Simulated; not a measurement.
# Cs2P6Zn8, r2SCAN: a self-consistent calculation at fixed positions

Program: an electronic-structure code (development build), plane waves with its own PAW datasets. The cell is a slab in vacuum. It was generated, and needn't be a real material.

## Input

Lengths are in Å, energies in eV and positions fractional. Keys for the starting density, mixing and convergence are left out.

```yaml
crystal:
  lattice:
    - [5.824526, 0.0, 0.0]
    - [2.920735, -10.536889, 0.0]
    - [0.0, 0.0, 21.60648931]
  atoms:
    - { symbol: Cs, position: [0.848975, 0.474157, 0.41947884] }
    - { symbol: Cs, position: [0.383797, 0.394373, 0.54764221] }
    - { symbol: P, position: [0.43618, 0.266292, 0.39340033] }
    - { symbol: P, position: [0.002012, 0.190165, 0.52111187] }
    - { symbol: P, position: [0.222379, 0.678781, 0.44587015] }
    - { symbol: P, position: [0.79143, 0.590478, 0.57322307] }
    - { symbol: P, position: [0.627417, 0.923303, 0.48098775] }
    - { symbol: P, position: [0.186191, 0.8407, 0.60659967] }
    - { symbol: Zn, position: [0.766792, 0.11397, 0.43754674] }
    - { symbol: Zn, position: [0.313349, 0.034309, 0.56985089] }
    - { symbol: Zn, position: [0.273464, 0.115099, 0.44211328] }
    - { symbol: Zn, position: [0.83217, 0.036358, 0.56147218] }
    - { symbol: Zn, position: [0.894505, 0.842901, 0.39585857] }
    - { symbol: Zn, position: [0.453852, 0.764097, 0.52979075] }
    - { symbol: Zn, position: [0.402013, 0.826493, 0.39887133] }
    - { symbol: Zn, position: [0.959145, 0.753637, 0.5291209] }
kpoints:
  mp_grid: { grid: [3, 2, 1], shift: [0.5, 0.5, 0.0] }
magnetization:
  spin_polarized: false
scf:
  occupations: { method: fermi_dirac, width: 0.148 }
  lower_state_search: "off"
hamiltonian:
  pseudopotentials: { kind: paw }
  xc: r2scan
efield:
  axis: 3
  dipole_correction: true
basis:
  ecutwfc: 500
```

## Result

- Free energy: -42530.1160 eV per cell, -2658.1322 eV per atom (its zero depends on the PAW datasets)
- Energy extrapolated to zero smearing: -42529.8119 eV per cell
- Valence electrons: 144
- k-points at the start of the run: 3
- Spin: not polarised

Electrons near each atom are the smooth valence density's integral over a sphere (radii in Å: Cs 1.40, P 1.39, Zn 1.40). The spheres may overlap, only waves up to 11 Å⁻¹ are summed, and the values aren't ionic charges.

| Atom | Electrons |
|---|---|
| Cs 1 | 6.67 |
| Cs 2 | 6.67 |
| P 3 | 4.27 |
| P 4 | 4.56 |
| P 5 | 4.47 |
| P 6 | 4.19 |
| P 7 | 4.63 |
| P 8 | 4.35 |
| Zn 9 | 11.19 |
| Zn 10 | 11.15 |
| Zn 11 | 11.30 |
| Zn 12 | 11.16 |
| Zn 13 | 11.08 |
| Zn 14 | 11.40 |
| Zn 15 | 11.07 |
| Zn 16 | 11.39 |

Long-wave Fourier components of the smooth valence density, as its integral over the cell times exp(-iG·r), in electrons:

| h k l | d, Å | Re | Im |
|---|---|---|---|
| 0 0 1 | 21.607 | -129 | -10.2 |
| 0 0 2 | 10.803 | 89.0 | 14.2 |
| 0 1 0 | 10.537 | 40.5 | 20.2 |
| 0 1 1 | 9.471 | -35.6 | -19.0 |
| 0 1 -1 | 9.471 | -36.6 | -15.5 |
| 0 1 2 | 7.543 | 25.0 | 12.7 |
| 0 1 -2 | 7.543 | 24.1 | 7.42 |
| 0 0 3 | 7.202 | -39.8 | -9.15 |
| 0 1 3 | 5.946 | -13.4 | -4.49 |
| 0 1 -3 | 5.946 | -5.61 | -0.19 |
| 1 1 0 | 5.615 | -0.03 | 0.36 |
| 1 0 0 | 5.613 | 0.22 | -1.94 |
| 1 1 1 | 5.435 | 2.42 | 2.35 |
| 1 1 -1 | 5.435 | -1.90 | -2.91 |

This state isn't known to be the ground state.
